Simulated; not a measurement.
# Ba2Zr2F12, r2SCAN: a self-consistent calculation at fixed positions

Program: an electronic-structure code (development build), plane waves with its own PAW datasets. The cell is strained, with displaced atoms. It was generated, and needn't be a real material.

## Input

Lengths are in Å, energies in eV and positions fractional. Keys for the starting density, mixing and convergence are left out.

```yaml
crystal:
  lattice:
    - [3.937704, 5.997284, 0.143863]
    - [3.807233, -5.909044, 0.043114]
    - [-0.134153, -0.048888, -5.51809]
  atoms:
    - { symbol: Ba, position: [0.249986, 0.775649, 0.557953] }
    - { symbol: Ba, position: [0.739277, 0.239837, 0.438759] }
    - { symbol: Zr, position: [0.250083, 0.252349, 0.984403] }
    - { symbol: Zr, position: [0.752413, 0.785135, 0.003168] }
    - { symbol: F, position: [0.433032, 0.567842, 0.847889] }
    - { symbol: F, position: [0.067731, 0.923117, 0.867246] }
    - { symbol: F, position: [0.590217, 0.457951, 0.148873] }
    - { symbol: F, position: [0.912813, 0.065719, 0.166055] }
    - { symbol: F, position: [0.648767, 0.910033, 0.739254] }
    - { symbol: F, position: [0.815447, 0.561725, 0.746857] }
    - { symbol: F, position: [0.933595, 0.659487, 0.247638] }
    - { symbol: F, position: [0.558624, 0.831667, 0.239895] }
    - { symbol: F, position: [0.311037, 0.070391, 0.234325] }
    - { symbol: F, position: [0.159903, 0.426315, 0.228205] }
    - { symbol: F, position: [0.058971, 0.327246, 0.735146] }
    - { symbol: F, position: [0.415746, 0.16455, 0.743827] }
kpoints:
  mp_grid: { grid: [3, 3, 3], shift: [0.5, 0.5, 0.0] }
magnetization:
  spin_polarized: false
scf:
  occupations: { method: gaussian, width: 0.0178 }
  lower_state_search: "off"
hamiltonian:
  pseudopotentials: { kind: paw }
  xc: r2scan
basis:
  ecutwfc: 500
```

## Result

- Free energy: -30066.1571 eV per cell, -1879.1348 eV per atom (its zero depends on the PAW datasets)
- Energy extrapolated to zero smearing: -30066.1571 eV per cell
- Valence electrons: 128
- k-points at the start of the run: 14
- Spin: not polarised

Electrons near each atom are the smooth valence density's integral over a sphere (radii in Å: Ba 1.40, Zr 1.40, F 0.96). The spheres may overlap, only waves up to 11 Å⁻¹ are summed, and the values aren't ionic charges.

| Atom | Electrons |
|---|---|
| Ba 1 | 7.31 |
| Ba 2 | 7.32 |
| Zr 3 | 9.90 |
| Zr 4 | 10.01 |
| F 5 | 6.76 |
| F 6 | 6.77 |
| F 7 | 6.74 |
| F 8 | 6.79 |
| F 9 | 6.78 |
| F 10 | 6.71 |
| F 11 | 6.73 |
| F 12 | 6.75 |
| F 13 | 6.76 |
| F 14 | 6.73 |
| F 15 | 6.74 |
| F 16 | 6.76 |

Long-wave Fourier components of the smooth valence density, as its integral over the cell times exp(-iG·r), in electrons:

| h k l | d, Å | Re | Im |
|---|---|---|---|
| 1 0 0 | 6.552 | -0.16 | 0.60 |
| 0 1 0 | 6.423 | 2.35 | 1.28 |
| 1 -1 0 | 5.951 | 17.3 | 0.93 |
| 0 0 1 | 5.513 | 21.4 | -0.15 |
| 1 0 -1 | 4.326 | -2.51 | 1.64 |
| 0 1 -1 | 4.249 | 0.26 | 1.88 |
| 0 1 1 | 4.120 | -0.25 | 0.78 |
| 1 0 1 | 4.118 | 3.03 | -3.11 |
| 1 -1 -1 | 4.078 | 32.8 | 0.35 |
| 1 -1 1 | 4.011 | 34.2 | 2.77 |
| 1 1 0 | 3.868 | -20.0 | -3.69 |
| 2 -1 0 | 3.562 | -3.92 | -1.31 |
| 1 -2 0 | 3.500 | 0.45 | 1.13 |
| 2 0 0 | 3.276 | -4.75 | -1.43 |

This state isn't known to be the ground state.
